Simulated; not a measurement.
# CoF6Pt, a composed functional: a self-consistent calculation at fixed positions

Program: an electronic-structure code (development build), plane waves with its own PAW datasets. The cell is a known structure type with other elements put in, then strained and with its atoms displaced. It was generated, and needn't be a real material.

## Input

Lengths are in Å, energies in eV and positions fractional. Keys for the starting density, mixing and convergence are left out.

```yaml
crystal:
  lattice:
    - [4.849248, 0.005719, -0.045421]
    - [-2.419671, 4.274688, 0.021483]
    - [-2.464985, 1.421678, 4.602164]
  atoms:
    - { symbol: Co, position: [0.502485, 0.518454, 0.494406] }
    - { symbol: F, position: [0.252174, 0.127178, 0.754353] }
    - { symbol: F, position: [0.885104, 0.367815, 0.758632] }
    - { symbol: F, position: [0.632006, 0.760599, 0.758427] }
    - { symbol: F, position: [0.76199, 0.888255, 0.246979] }
    - { symbol: F, position: [0.119659, 0.631609, 0.247283] }
    - { symbol: F, position: [0.36934, 0.238225, 0.246808] }
    - { symbol: Pt, position: [0.007911, 0.003885, 0.017277] }
kpoints:
  mp_grid: { grid: [5, 5, 4], shift: [0.5, 0.0, 0.0] }
magnetization:
  spin_polarized: false
scf:
  occupations: { method: fermi_dirac }
  lower_state_search: "off"
hamiltonian:
  pseudopotentials: { kind: paw }
  xc: { exchange: { b88: 0.5, rpw86: 0.5 }, correlation: lyp }
basis:
  ecutwfc: 420
```

## Result

- Free energy: -22586.9033 eV per cell, -2823.3629 eV per atom (its zero depends on the PAW datasets)
- Energy extrapolated to zero smearing: -22586.8129 eV per cell
- Valence electrons: 77
- k-points at the start of the run: 51
- Spin: not polarised

Electrons near each atom are the smooth valence density's integral over a sphere (radii in Å: Co 1.39, F 0.96, Pt 1.40). The spheres may overlap, only waves up to 11 Å⁻¹ are summed, and the values aren't ionic charges.

| Atom | Electrons |
|---|---|
| Co 1 | 16.95 |
| F 2 | 6.73 |
| F 3 | 6.78 |
| F 4 | 6.75 |
| F 5 | 6.82 |
| F 6 | 6.80 |
| F 7 | 6.82 |
| Pt 8 | 18.23 |

Long-wave Fourier components of the smooth valence density, as the integral over the cell of the density times exp(-iG·r), in electrons:

| h k l | d, Å | Re | Im |
|---|---|---|---|
| 0 0 1 | 4.579 | 0.50 | -1.95 |
| 0 1 0 | 4.085 | 0.71 | 0.85 |
| 1 -1 -1 | 4.047 | 0.45 | 0.16 |
| 1 0 0 | 4.018 | 0.14 | -0.54 |
| 0 1 1 | 3.630 | 30.3 | -3.11 |
| 1 0 -1 | 3.624 | 30.3 | 0.64 |
| 1 -1 0 | 3.567 | 29.9 | 1.20 |
| 1 -1 -2 | 2.683 | 17.3 | 2.12 |
| 0 1 -1 | 2.679 | 16.7 | -0.62 |
| 1 0 1 | 2.643 | 16.8 | -1.36 |
| 1 1 0 | 2.461 | 5.87 | -1.51 |
| 1 -2 -1 | 2.456 | 6.21 | 2.92 |
| 2 -1 -1 | 2.424 | 6.30 | 1.16 |
| 1 0 -2 | 2.320 | -3.12 | 2.35 |

This state isn't known to be the ground state. Spin polarisation was switched off, and a magnetic state may lie much lower.
